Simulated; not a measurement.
# PrSi2Ir2, a composed functional: a self-consistent calculation at fixed positions

Program: an electronic-structure code (development build), plane waves with its own PAW datasets. The cell is a known structure type with other elements put in, at an estimated volume. It was generated, and needn't be a real material.

## Input

Lengths are in Å, energies in eV and positions fractional. Keys for the starting density, mixing and convergence are left out.

```yaml
crystal:
  lattice:
    - [0.0, 4.230186, 0.0]
    - [4.230186, 0.0, 0.0]
    - [2.115093, 2.115093, -5.024602]
  atoms:
    - { symbol: Pr, position: [0.0, 0.0, 0.0] }
    - { symbol: Si, position: [0.3697, 0.3697, 0.2606] }
    - { symbol: Si, position: [0.6303, 0.6303, 0.7394] }
    - { symbol: Ir, position: [0.75, 0.25, 0.5] }
    - { symbol: Ir, position: [0.25, 0.75, 0.5] }
kpoints:
  mp_grid: { grid: [5, 5, 4], shift: [0.5, 0.5, 0.5] }
magnetization:
  spin_polarized: false
scf:
  occupations: { method: gaussian, width: 0.0351 }
hamiltonian:
  pseudopotentials: { kind: paw }
  xc: { exchange: r2scan, correlation: pbesol }
basis:
  ecutwfc: 500
```

## Result

- Free energy: -32169.2750 eV per cell, -6433.8550 eV per atom (its zero depends on the PAW datasets)
- Energy extrapolated to zero smearing: -32169.2699 eV per cell
- Valence electrons: 55
- k-points at the start of the run: 50 (the crystal's symmetry wasn't imposed)
- Spin: not polarised

Electrons near each atom are the smooth valence density's integral over a sphere (radii in Å: Pr 1.40, Si 1.40, Ir 1.40). The spheres may overlap, only waves up to 11 Å⁻¹ are summed, and the values aren't ionic charges.

| Atom | Electrons |
|---|---|
| Pr 1 | 10.37 |
| Si 2 | 3.85 |
| Si 3 | 3.85 |
| Ir 4 | 16.17 |
| Ir 5 | 16.17 |

Long-wave Fourier components of the smooth valence density, as its integral over the cell times exp(-iG·r), in electrons:

| h k l | d, Å | Re | Im |
|---|---|---|---|
| 0 0 1 | 5.025 | -18.9 | 0.00 |
| 0 1 0 | 3.899 | 5.00 | 0.00 |
| 0 1 1 | 3.899 | 5.00 | 0.00 |
| 1 0 0 | 3.899 | 4.99 | 0.00 |
| 1 0 1 | 3.899 | 4.99 | 0.00 |
| 1 1 1 | 2.991 | -12.4 | 0.00 |
| 1 -1 0 | 2.991 | -12.4 | 0.00 |
| 0 1 2 | 2.626 | 5.55 | 0.00 |
| 0 1 -1 | 2.626 | 5.55 | 0.00 |
| 1 0 2 | 2.626 | 5.53 | 0.00 |
| 1 0 -1 | 2.626 | 5.54 | 0.00 |
| 1 1 0 | 2.570 | 21.0 | 0.00 |
| 1 1 2 | 2.570 | 21.0 | 0.00 |
| 1 -1 1 | 2.570 | 21.0 | 0.00 |

This state isn't known to be the ground state.
